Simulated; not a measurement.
# Ga2B2O6, a composed functional: a self-consistent calculation at fixed positions

Program: an electronic-structure code (development build), plane waves with its own PAW datasets. The cell is strained, with displaced atoms. It was generated, and needn't be a real material.

## Input

Lengths are in Å, energies in eV and positions fractional. Keys for the starting density, mixing and convergence are left out.

```yaml
crystal:
  lattice:
    - [2.360692, 3.929189, 0.062016]
    - [-2.326387, 3.909383, 0.006128]
    - [0.046406, -2.57214, 4.570266]
  atoms:
    - { symbol: Ga, position: [0.99939, 0.999828, 0.988257] }
    - { symbol: Ga, position: [0.466816, 0.479716, 0.498136] }
    - { symbol: B, position: [0.252507, 0.27064, 0.735166] }
    - { symbol: B, position: [0.747785, 0.774206, 0.260625] }
    - { symbol: O, position: [0.551546, 0.290517, 0.744918] }
    - { symbol: O, position: [0.939134, 0.543389, 0.762862] }
    - { symbol: O, position: [0.268063, 0.943354, 0.748113] }
    - { symbol: O, position: [0.445127, 0.771867, 0.2713] }
    - { symbol: O, position: [0.078586, 0.423114, 0.263078] }
    - { symbol: O, position: [0.749883, 0.011674, 0.214032] }
kpoints:
  mp_grid: { grid: [5, 5, 4], shift: [0.5, 0.0, 0.0] }
magnetization:
  spin_polarized: false
scf:
  occupations: { method: fermi_dirac }
  lower_state_search: "off"
hamiltonian:
  pseudopotentials: { kind: paw }
  xc: { exchange: rpw86, correlation: lda }
basis:
  ecutwfc: 420
```

## Result

- Free energy: -11509.8762 eV per cell, -1150.9876 eV per atom (its zero depends on the PAW datasets)
- Energy extrapolated to zero smearing: -11509.8762 eV per cell
- Valence electrons: 68
- k-points at the start of the run: 51
- Spin: not polarised

Electrons near each atom are the smooth valence density's integral over a sphere (radii in Å: Ga 1.40, B 1.15, O 0.95). The spheres may overlap, only waves up to 11 Å⁻¹ are summed, and the values aren't ionic charges.

| Atom | Electrons |
|---|---|
| Ga 1 | 12.76 |
| Ga 2 | 13.69 |
| B 3 | 4.77 |
| B 4 | 5.35 |
| O 5 | 6.10 |
| O 6 | 5.95 |
| O 7 | 5.92 |
| O 8 | 5.92 |
| O 9 | 5.93 |
| O 10 | 6.14 |

Long-wave Fourier components of the smooth valence density, as its integral over the cell times exp(-iG·r), in electrons:

| h k l | d, Å | Re | Im |
|---|---|---|---|
| 0 0 1 | 4.591 | -0.08 | 0.80 |
| 1 0 0 | 3.905 | -0.83 | -2.67 |
| 0 1 0 | 3.836 | -0.05 | -0.67 |
| 1 1 -1 | 3.752 | -0.74 | -4.85 |
| 0 1 -1 | 3.482 | 13.4 | 3.02 |
| 1 0 -1 | 3.438 | 14.6 | 3.26 |
| 1 1 0 | 3.432 | 11.2 | 2.50 |
| 1 0 1 | 2.659 | 21.2 | 3.61 |
| 0 1 1 | 2.596 | 22.4 | -0.77 |
| 1 1 -2 | 2.565 | 18.4 | 3.52 |
| 1 -1 0 | 2.343 | 8.02 | 1.75 |
| 0 0 2 | 2.296 | -7.57 | 1.50 |
| 2 1 -1 | 2.290 | 5.62 | 3.74 |
| 0 1 -2 | 2.283 | 1.65 | 0.36 |

This state isn't known to be the ground state.
